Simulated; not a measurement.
# AuSiSb3, PBE with spin-orbit coupling: a self-consistent calculation at fixed positions

Program: an electronic-structure code (development build), plane waves with its own PAW datasets. The cell is a known structure type with other elements put in, then strained and with its atoms displaced. It was generated, and needn't be a real material.

## Input

Lengths are in Å, energies in eV and positions fractional. Keys for the starting density, mixing and convergence are left out.

```yaml
crystal:
  lattice:
    - [3.384012, 5.757372, -0.083619]
    - [-3.259929, 5.685733, -0.056908]
    - [-0.026936, -0.081813, 6.593029]
  atoms:
    - { symbol: Au, position: [0.317923, 0.304914, 0.500848] }
    - { symbol: Si, position: [0.040601, 0.941449, 0.338792] }
    - { symbol: Sb, position: [0.989999, 0.701258, 0.227087] }
    - { symbol: Sb, position: [0.338523, 0.005738, 0.211187] }
    - { symbol: Sb, position: [0.608799, 0.330561, 0.256495] }
kpoints:
  mp_grid: { grid: [3, 3, 3], shift: [0.0, 0.0, 0.0] }
magnetization:
  noncollinear: true
  spin_orbit: true
scf:
  occupations: { method: fermi_dirac }
hamiltonian:
  pseudopotentials: { kind: paw_fr }
  xc: pbe
basis:
  ecutwfc: 420
```

## Result

- Free energy: -33275.4466 eV per cell, -6655.0893 eV per atom (its zero depends on the PAW datasets)
- Energy extrapolated to zero smearing: -33275.3710 eV per cell
- Valence electrons: 68
- k-points at the start of the run: 14
- Spin: spinor wavefunctions, with every site's spin moment under 0.01 μB

Electrons near each atom are the smooth valence density's integral over a sphere (radii in Å: Au 1.40, Si 1.40, Sb 1.40). The spheres may overlap, only waves up to 11 Å⁻¹ are summed, and the values aren't ionic charges.

| Atom | Electrons |
|---|---|
| Au 1 | 17.77 |
| Si 2 | 4.23 |
| Sb 3 | 13.53 |
| Sb 4 | 13.09 |
| Sb 5 | 12.96 |

Long-wave Fourier components of the smooth valence density, as its integral over the cell times exp(-iG·r), in electrons:

| h k l | d, Å | Re | Im |
|---|---|---|---|
| 0 0 1 | 6.591 | -14.1 | -41.4 |
| 1 0 0 | 5.799 | -7.96 | -17.6 |
| 1 1 0 | 5.719 | -8.86 | 17.8 |
| 0 1 0 | 5.691 | -0.24 | -13.8 |
| 1 0 -1 | 4.396 | 7.67 | 9.89 |
| 1 1 -1 | 4.373 | 1.22 | -9.28 |
| 0 1 -1 | 4.320 | 5.22 | 19.2 |
| 1 0 1 | 4.313 | 3.65 | 12.6 |
| 0 1 1 | 4.296 | 7.58 | 11.5 |
| 1 1 1 | 4.268 | 12.6 | -13.4 |
| 2 1 0 | 3.338 | -3.91 | 24.8 |
| 1 -1 0 | 3.321 | 5.01 | -29.0 |
| 0 0 2 | 3.296 | -15.0 | -5.19 |
| 1 2 0 | 3.277 | -1.71 | -16.8 |

This state isn't known to be the ground state.
